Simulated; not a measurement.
# F4Mn2, r2SCAN with spin-orbit coupling: a self-consistent calculation at fixed positions

Program: an electronic-structure code (development build), plane waves with its own PAW datasets. The cell is strained, with displaced atoms. It was generated, and needn't be a real material.

## Input

Lengths are in Å, energies in eV and positions fractional. Keys for the starting density, mixing and convergence are left out.

```yaml
crystal:
  lattice:
    - [4.650587, -0.005889, -0.021999]
    - [-0.005889, 5.007634, 0.036678]
    - [-0.014985, 0.024984, 3.517355]
  atoms:
    - { symbol: F, position: [0.316074, 0.297027, 0.980656] }
    - { symbol: F, position: [0.195859, 0.78626, 0.530695] }
    - { symbol: F, position: [0.702357, 0.699377, 0.025011] }
    - { symbol: F, position: [0.811449, 0.183285, 0.480636] }
    - { symbol: Mn, position: [0.983088, 0.001036, 0.995785], spin: 4.5, spin_axis: [-0.00426, 0.0071, 0.99997] }
    - { symbol: Mn, position: [0.515808, 0.49071, 0.48147], spin: -4.5, spin_axis: [-0.00426, 0.0071, 0.99997] }
kpoints:
  mp_grid: { grid: [4, 4, 5], shift: [0.5, 0.5, 0.5] }
magnetization:
  noncollinear: true
  spin_orbit: true
scf:
  occupations: { method: cold, width: 0.0102 }
hamiltonian:
  pseudopotentials: { kind: paw_fr }
  xc: r2scan
basis:
  ecutwfc: 500
```

## Result

- Free energy: -11050.0845 eV per cell, -1841.6807 eV per atom (its zero depends on the PAW datasets)
- Energy extrapolated to zero smearing: -11050.0845 eV per cell
- Valence electrons: 58
- k-points at the start of the run: 80
- Spin: spinor wavefunctions
- Total spin moment of the cell: about (0.0, 0.0, 0.0) μB

Electrons near each atom are the smooth valence density's integral over a sphere (radii in Å: F 0.96, Mn 1.40). The spheres may overlap, only waves up to 11 Å⁻¹ are summed, and the values aren't ionic charges. The spin moments are the program's own, under a smooth weight round each atom that overlaps its neighbours', so an atom can show some of a neighbour's spin and they needn't add up to the total.

| Atom | Electrons | Spin moment (x, y, z), μB |
|---|---|---|
| F 1 | 6.74 | 0.00, 0.00, -0.08 |
| F 2 | 6.73 | 0.00, 0.00, 0.02 |
| F 3 | 6.76 | 0.00, 0.00, 0.00 |
| F 4 | 6.76 | 0.00, 0.00, 0.10 |
| Mn 5 | 13.99 | -0.02, 0.03, 4.33 |
| Mn 6 | 13.93 | 0.02, -0.03, -4.33 |

Long-wave Fourier components of the smooth valence density, as its integral over the cell times exp(-iG·r), in electrons:

| h k l | d, Å | Re | Im |
|---|---|---|---|
| 0 1 0 | 5.007 | 0.21 | -0.44 |
| 1 0 0 | 4.650 | 0.07 | 2.63 |
| 0 0 1 | 3.517 | 0.11 | -0.79 |
| 1 -1 0 | 3.412 | 24.4 | -0.23 |
| 1 1 0 | 3.404 | 24.3 | 1.94 |
| 0 1 1 | 2.898 | 13.2 | 1.67 |
| 0 1 -1 | 2.859 | 13.6 | -1.29 |
| 1 0 -1 | 2.817 | 9.23 | -1.20 |
| 1 0 1 | 2.793 | 15.3 | 1.78 |
| 0 2 0 | 2.504 | 2.66 | -0.73 |
| 1 -1 -1 | 2.469 | 16.4 | 2.25 |
| 1 1 1 | 2.450 | -18.1 | 0.65 |
| 1 1 -1 | 2.442 | -16.1 | 1.26 |
| 1 -1 1 | 2.429 | 17.7 | -0.48 |

This state isn't known to be the ground state.
